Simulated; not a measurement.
# Co2Cd2F10, a composed functional: a self-consistent calculation at fixed positions

Program: an electronic-structure code (development build), plane waves with its own PAW datasets. The cell is a known structure type with other elements put in, at an estimated volume. It was generated, and needn't be a real material.

## Input

Lengths are in Å, energies in eV and positions fractional. Keys for the starting density, mixing and convergence are left out.

```yaml
crystal:
  lattice:
    - [3.67805775, 3.85705635, 0.0]
    - [3.67805775, -3.85705635, 0.0]
    - [3.33488708, 0.0, -6.84480822]
  atoms:
    - { symbol: Co, position: [0.0, 0.0, 0.0] }
    - { symbol: Co, position: [0.0, 0.0, 0.5] }
    - { symbol: Cd, position: [0.5, 0.5, 0.0] }
    - { symbol: Cd, position: [0.5, 0.5, 0.5] }
    - { symbol: F, position: [0.962, 0.038, 0.75] }
    - { symbol: F, position: [0.038, 0.962, 0.25] }
    - { symbol: F, position: [0.3063, 0.2803, 0.3762] }
    - { symbol: F, position: [0.7197, 0.6937, 0.1238] }
    - { symbol: F, position: [0.6937, 0.7197, 0.6238] }
    - { symbol: F, position: [0.2803, 0.3063, 0.8762] }
    - { symbol: F, position: [0.207, 0.737, 0.552] }
    - { symbol: F, position: [0.263, 0.793, 0.948] }
    - { symbol: F, position: [0.793, 0.263, 0.448] }
    - { symbol: F, position: [0.737, 0.207, 0.052] }
kpoints:
  mp_grid: { grid: [4, 4, 3], shift: [0.0, 0.0, 0.0] }
magnetization:
  spin_polarized: false
scf:
  occupations: { method: fermi_dirac }
  lower_state_search: "off"
hamiltonian:
  pseudopotentials: { kind: paw }
  xc: { exchange: b88, correlation: pbe }
basis:
  ecutwfc: 420
```

## Result

- Free energy: -34910.4044 eV per cell, -2493.6003 eV per atom (its zero depends on the PAW datasets)
- Energy extrapolated to zero smearing: -34910.3192 eV per cell
- Valence electrons: 144
- k-points at the start of the run: 17
- Spin: not polarised

Electrons near each atom are the smooth valence density's integral over a sphere (radii in Å: Co 1.39, Cd 1.40, F 0.96). The spheres may overlap, only waves up to 11 Å⁻¹ are summed, and the values aren't ionic charges.

| Atom | Electrons |
|---|---|
| Co 1 | 17.40 |
| Co 2 | 17.40 |
| Cd 3 | 18.75 |
| Cd 4 | 18.75 |
| F 5 | 6.69 |
| F 6 | 6.69 |
| F 7 | 6.70 |
| F 8 | 6.70 |
| F 9 | 6.70 |
| F 10 | 6.70 |
| F 11 | 6.73 |
| F 12 | 6.73 |
| F 13 | 6.73 |
| F 14 | 6.73 |

Long-wave Fourier components of the smooth valence density, as its integral over the cell times exp(-iG·r), in electrons:

| h k l | d, Å | Re | Im |
|---|---|---|---|
| 1 0 0 | 5.021 | 3.85 | 0.00 |
| 0 1 0 | 5.021 | 3.85 | 0.00 |
| 1 0 1 | 4.899 | 2.68 | 0.00 |
| 0 1 1 | 4.899 | -2.68 | 0.00 |
| 1 -1 0 | 3.857 | 68.5 | 0.00 |
| 0 1 -1 | 3.527 | 7.62 | 0.00 |
| 1 0 -1 | 3.527 | -7.62 | 0.00 |
| 0 0 2 | 3.422 | 62.3 | 0.00 |
| 1 0 2 | 3.403 | 10.1 | 0.00 |
| 0 1 2 | 3.403 | 10.1 | 0.00 |
| 1 -1 1 | 3.360 | -6.56 | 0.00 |
| 1 -1 -1 | 3.360 | 6.56 | 0.00 |
| 1 1 0 | 3.307 | 67.5 | 0.00 |
| 1 1 2 | 3.171 | 51.3 | 0.00 |

This state isn't known to be the ground state.
